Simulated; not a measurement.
# B4Os6Lu2, PBE: a self-consistent calculation at fixed positions

Program: an electronic-structure code (development build), plane waves with its own PAW datasets. The cell is disordered. It was generated, and needn't be a real material.

## Input

Lengths are in Å, energies in eV and positions fractional. Keys for the starting density, mixing and convergence are left out.

```yaml
crystal:
  lattice:
    - [5.526461, 0.080147, -1.208455]
    - [0.235645, 4.879981, 1.750772]
    - [-0.053389, -1.161425, 5.575677]
  atoms:
    - { symbol: B, position: [0.936201, 0.414947, 0.638247] }
    - { symbol: B, position: [0.205204, 0.571627, 0.777329] }
    - { symbol: B, position: [0.161261, 0.164123, 0.764871] }
    - { symbol: B, position: [0.228775, 0.321424, 0.032596] }
    - { symbol: Os, position: [0.955114, 0.03222, 0.030518] }
    - { symbol: Os, position: [0.446407, 0.766312, 0.572217] }
    - { symbol: Os, position: [0.145665, 0.61195, 0.234517] }
    - { symbol: Os, position: [0.380229, 0.243268, 0.501547] }
    - { symbol: Os, position: [0.665832, 0.395547, 0.850387] }
    - { symbol: Os, position: [0.719627, 0.481642, 0.276561] }
    - { symbol: Lu, position: [0.908414, 0.882458, 0.52225] }
    - { symbol: Lu, position: [0.491223, 0.950923, 0.091043] }
kpoints:
  mp_grid: { grid: [3, 4, 3], shift: [0.5, 0.0, 0.5] }
magnetization:
  spin_polarized: false
scf:
  occupations: { method: fermi_dirac }
  lower_state_search: "off"
hamiltonian:
  pseudopotentials: { kind: paw }
  xc: pbe
basis:
  ecutwfc: 420
```

## Result

- Free energy: -98388.7173 eV per cell, -8199.0598 eV per atom (its zero depends on the PAW datasets)
- Energy extrapolated to zero smearing: -98388.5730 eV per cell
- Valence electrons: 158
- k-points at the start of the run: 19
- Spin: not polarised

Electrons near each atom are the smooth valence density's integral over a sphere (radii in Å: B 1.15, Os 1.40, Lu 1.40). The spheres may overlap, only waves up to 11 Å⁻¹ are summed, and the values aren't ionic charges.

| Atom | Electrons |
|---|---|
| B 1 | 3.26 |
| B 2 | 3.05 |
| B 3 | 3.34 |
| B 4 | 3.26 |
| Os 5 | 15.22 |
| Os 6 | 15.31 |
| Os 7 | 15.28 |
| Os 8 | 15.20 |
| Os 9 | 15.28 |
| Os 10 | 15.11 |
| Lu 11 | 23.34 |
| Lu 12 | 23.38 |

Long-wave Fourier components of the smooth valence density, as its integral over the cell times exp(-iG·r), in electrons:

| h k l | d, Å | Re | Im |
|---|---|---|---|
| 1 0 0 | 5.517 | -9.68 | 9.28 |
| 0 0 1 | 5.501 | -7.17 | -15.0 |
| 0 1 0 | 5.139 | 14.2 | 13.2 |
| 1 0 -1 | 4.414 | -3.80 | 4.05 |
| 0 1 1 | 4.045 | 15.8 | -12.6 |
| 1 1 0 | 3.792 | 3.18 | 5.20 |
| 1 -1 0 | 3.729 | 1.55 | -8.56 |
| 1 0 1 | 3.525 | -10.8 | 2.37 |
| 1 -1 -1 | 3.523 | -25.6 | -8.06 |
| 0 1 -1 | 3.520 | -2.16 | -13.3 |
| 1 1 -1 | 3.198 | -2.81 | -30.1 |
| 1 1 1 | 3.052 | 1.85 | -6.37 |
| 1 -1 1 | 2.781 | -24.6 | 20.7 |
| 2 0 0 | 2.758 | 21.1 | 15.1 |

This state isn't known to be the ground state.
